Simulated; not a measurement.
# BaAlGeH, PBE: a self-consistent calculation at fixed positions

Program: an electronic-structure code (development build), plane waves with its own PAW datasets. The cell is strained, with displaced atoms. It was generated, and needn't be a real material.

## Input

Lengths are in Å, energies in eV and positions fractional. Keys for the starting density, mixing and convergence are left out.

```yaml
crystal:
  lattice:
    - [2.206053, 3.82844, -0.013626]
    - [-2.166114, 3.805381, 0.019215]
    - [-0.039427, 0.003874, 5.260133]
  atoms:
    - { symbol: Ba, position: [0.010887, 0.974849, 0.978322] }
    - { symbol: Al, position: [0.721294, 0.614717, 0.524109] }
    - { symbol: Ge, position: [0.311983, 0.327197, 0.42505] }
    - { symbol: H, position: [0.69612, 0.641383, 0.876599] }
kpoints:
  mp_grid: { grid: [5, 5, 4], shift: [0.0, 0.5, 0.0] }
magnetization:
  spin_polarized: false
scf:
  occupations: { method: fermi_dirac }
  lower_state_search: "off"
hamiltonian:
  pseudopotentials: { kind: paw }
  xc: pbe
basis:
  ecutwfc: 420
```

## Result

- Free energy: -10799.6709 eV per cell, -2699.9177 eV per atom (its zero depends on the PAW datasets)
- Energy extrapolated to zero smearing: -10799.6698 eV per cell
- Valence electrons: 28
- k-points at the start of the run: 51
- Spin: not polarised

Electrons near each atom are the smooth valence density's integral over a sphere (radii in Å: Ba 1.40, Al 1.40, Ge 1.40, H 0.66). The spheres may overlap, only waves up to 11 Å⁻¹ are summed, and the values aren't ionic charges.

| Atom | Electrons |
|---|---|
| Ba 1 | 7.38 |
| Al 2 | 2.10 |
| Ge 3 | 13.02 |
| H 4 | 0.67 |

Long-wave Fourier components of the smooth valence density, as its integral over the cell times exp(-iG·r), in electrons:

| h k l | d, Å | Re | Im |
|---|---|---|---|
| 0 0 1 | 5.260 | -5.35 | -3.74 |
| 1 1 0 | 3.817 | -3.17 | 7.29 |
| 1 0 0 | 3.811 | 0.24 | -8.74 |
| 0 1 0 | 3.776 | -1.63 | -7.62 |
| 1 0 -1 | 3.104 | 11.6 | 5.89 |
| 1 1 1 | 3.091 | 13.1 | -3.39 |
| 0 1 1 | 3.088 | 3.16 | 10.6 |
| 1 1 -1 | 3.087 | 5.24 | -9.47 |
| 1 0 1 | 3.068 | 2.05 | 9.87 |
| 0 1 -1 | 3.048 | 12.0 | 6.20 |
| 0 0 2 | 2.630 | 7.89 | 8.48 |
| 2 1 0 | 2.209 | 9.40 | 2.30 |
| 1 2 0 | 2.189 | 9.55 | 2.05 |
| 1 -1 0 | 2.186 | 9.56 | 0.28 |

This state isn't known to be the ground state.
